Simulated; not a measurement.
# Eu2I2P2, PBE: a self-consistent calculation at fixed positions

Program: an electronic-structure code (development build), plane waves with its own PAW datasets. The cell is a known structure type with other elements put in, then strained and with its atoms displaced. It was generated, and needn't be a real material.

## Input

Lengths are in Å, energies in eV and positions fractional. Keys for the starting density, mixing and convergence are left out.

```yaml
crystal:
  lattice:
    - [4.47685, -0.00641, -0.002324]
    - [-0.00641, 4.357017, 0.047958]
    - [-0.004768, 0.098372, 9.145668]
  atoms:
    - { symbol: Eu, position: [0.244633, 0.252317, 0.672817] }
    - { symbol: Eu, position: [0.751528, 0.770262, 0.323989] }
    - { symbol: I, position: [0.250033, 0.248915, 0.04813] }
    - { symbol: I, position: [0.755987, 0.754007, 0.946273] }
    - { symbol: P, position: [0.254903, 0.25086, 0.336726] }
    - { symbol: P, position: [0.762461, 0.737332, 0.66775] }
kpoints:
  mp_grid: { grid: [4, 4, 2], shift: [0.0, 0.0, 0.0] }
magnetization:
  spin_polarized: false
scf:
  occupations: { method: fermi_dirac }
  lower_state_search: "off"
hamiltonian:
  pseudopotentials: { kind: paw }
  xc: pbe
basis:
  ecutwfc: 420
```

## Result

- Free energy: -34059.4929 eV per cell, -5676.5822 eV per atom (its zero depends on the PAW datasets)
- Energy extrapolated to zero smearing: -34058.5972 eV per cell
- Valence electrons: 78
- k-points at the start of the run: 20
- Spin: not polarised

Electrons near each atom are the smooth valence density's integral over a sphere (radii in Å: Eu 1.40, I 1.40, P 1.39). The spheres may overlap, only waves up to 11 Å⁻¹ are summed, and the values aren't ionic charges.

| Atom | Electrons |
|---|---|
| Eu 1 | 14.65 |
| Eu 2 | 14.64 |
| I 3 | 15.12 |
| I 4 | 15.13 |
| P 5 | 4.36 |
| P 6 | 4.40 |

Long-wave Fourier components of the smooth valence density, as its integral over the cell times exp(-iG·r), in electrons:

| h k l | d, Å | Re | Im |
|---|---|---|---|
| 0 0 1 | 9.144 | 11.2 | 0.45 |
| 0 0 2 | 4.572 | 3.37 | 0.55 |
| 1 0 0 | 4.477 | 1.20 | -0.06 |
| 0 1 0 | 4.356 | 1.55 | -0.16 |
| 1 0 -1 | 4.022 | -8.15 | -0.56 |
| 1 0 1 | 4.019 | 8.40 | 0.83 |
| 0 1 1 | 3.966 | 8.10 | -1.43 |
| 0 1 -1 | 3.900 | -8.26 | 1.78 |
| 1 0 -2 | 3.200 | 25.6 | -0.74 |
| 1 0 2 | 3.197 | -25.6 | -1.06 |
| 0 1 2 | 3.189 | -25.8 | 0.58 |
| 1 -1 0 | 3.127 | 44.5 | 1.09 |
| 0 1 -2 | 3.120 | 24.9 | -2.22 |
| 1 1 0 | 3.118 | -44.3 | 1.81 |

This state isn't known to be the ground state.
